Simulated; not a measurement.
# TiS2Li, a composed functional: a self-consistent calculation at fixed positions

Program: an electronic-structure code (development build), plane waves with its own PAW datasets. The cell is strained, with displaced atoms. It was generated, and needn't be a real material.

## Input

Lengths are in Å, energies in eV and positions fractional. Keys for the starting density, mixing and convergence are left out.

```yaml
crystal:
  lattice:
    - [1.668289, 2.819145, -0.060086]
    - [-1.765782, 2.875432, -0.003081]
    - [-0.101979, -0.065241, 6.360195]
  atoms:
    - { symbol: Ti, position: [0.953328, 0.995175, 0.994063], spin: 1.0 }
    - { symbol: S, position: [0.359423, 0.354319, 0.236415], spin: 0.0 }
    - { symbol: S, position: [0.651324, 0.676372, 0.762852], spin: 0.0 }
    - { symbol: Li, position: [0.016772, 0.97874, 0.493323], spin: 0.0 }
kpoints:
  mp_grid: { grid: [6, 6, 3], shift: [0, 0, 0] }
magnetization:
  spin_polarized: true
scf:
  occupations: { method: fermi_dirac }
hamiltonian:
  pseudopotentials: { kind: paw }
  xc: { preset: r2scan0, exx: 0.187 }
basis:
  ecutwfc: 500
```

## Result

- Free energy: -4526.0419 eV per cell, -1131.5105 eV per atom (its zero depends on the PAW datasets)
- Energy extrapolated to zero smearing: -4526.0418 eV per cell
- Valence electrons: 27
- k-points at the start of the run: 56
- Spin: collinear
- Total spin moment of the cell: about 1.0 μB

Electrons near each atom are the smooth valence density's integral over a sphere (radii in Å: Ti 1.40, S 1.32, Li 1.40). The spheres may overlap, only waves up to 11 Å⁻¹ are summed, and the values aren't ionic charges. The spin moments are the program's own, from other spheres that don't overlap.

| Atom | Electrons | Spin moment, μB |
|---|---|---|
| Ti 1 | 11.08 | 0.73 |
| S 2 | 5.54 | -0.01 |
| S 3 | 5.58 | 0.00 |
| Li 4 | 2.83 | 0.01 |

Long-wave Fourier components of the smooth valence density, as its integral over the cell times exp(-iG·r), in electrons:

| h k l | d, Å | Re | Im |
|---|---|---|---|
| 0 0 1 | 6.356 | 8.72 | 0.27 |
| 0 0 2 | 3.178 | 3.58 | 0.71 |
| 0 1 0 | 2.984 | 6.25 | 0.76 |
| 1 0 0 | 2.895 | 5.47 | 1.97 |
| 1 1 0 | 2.846 | 6.64 | 2.49 |
| 0 1 1 | 2.719 | 1.01 | 0.53 |
| 0 1 -1 | 2.683 | 8.28 | -0.54 |
| 1 0 -1 | 2.675 | 7.79 | 1.83 |
| 1 1 -1 | 2.619 | 0.52 | 2.40 |
| 1 0 1 | 2.597 | 1.00 | 2.34 |
| 1 1 1 | 2.576 | 7.74 | 1.66 |
| 0 1 2 | 2.194 | 7.79 | 0.84 |
| 1 0 -2 | 2.183 | 8.49 | 0.75 |
| 0 1 -2 | 2.157 | 8.29 | -0.33 |

This state isn't known to be the ground state. A hybrid can settle in a wrong state on a partly filled d or f shell, so these values are doubtful.
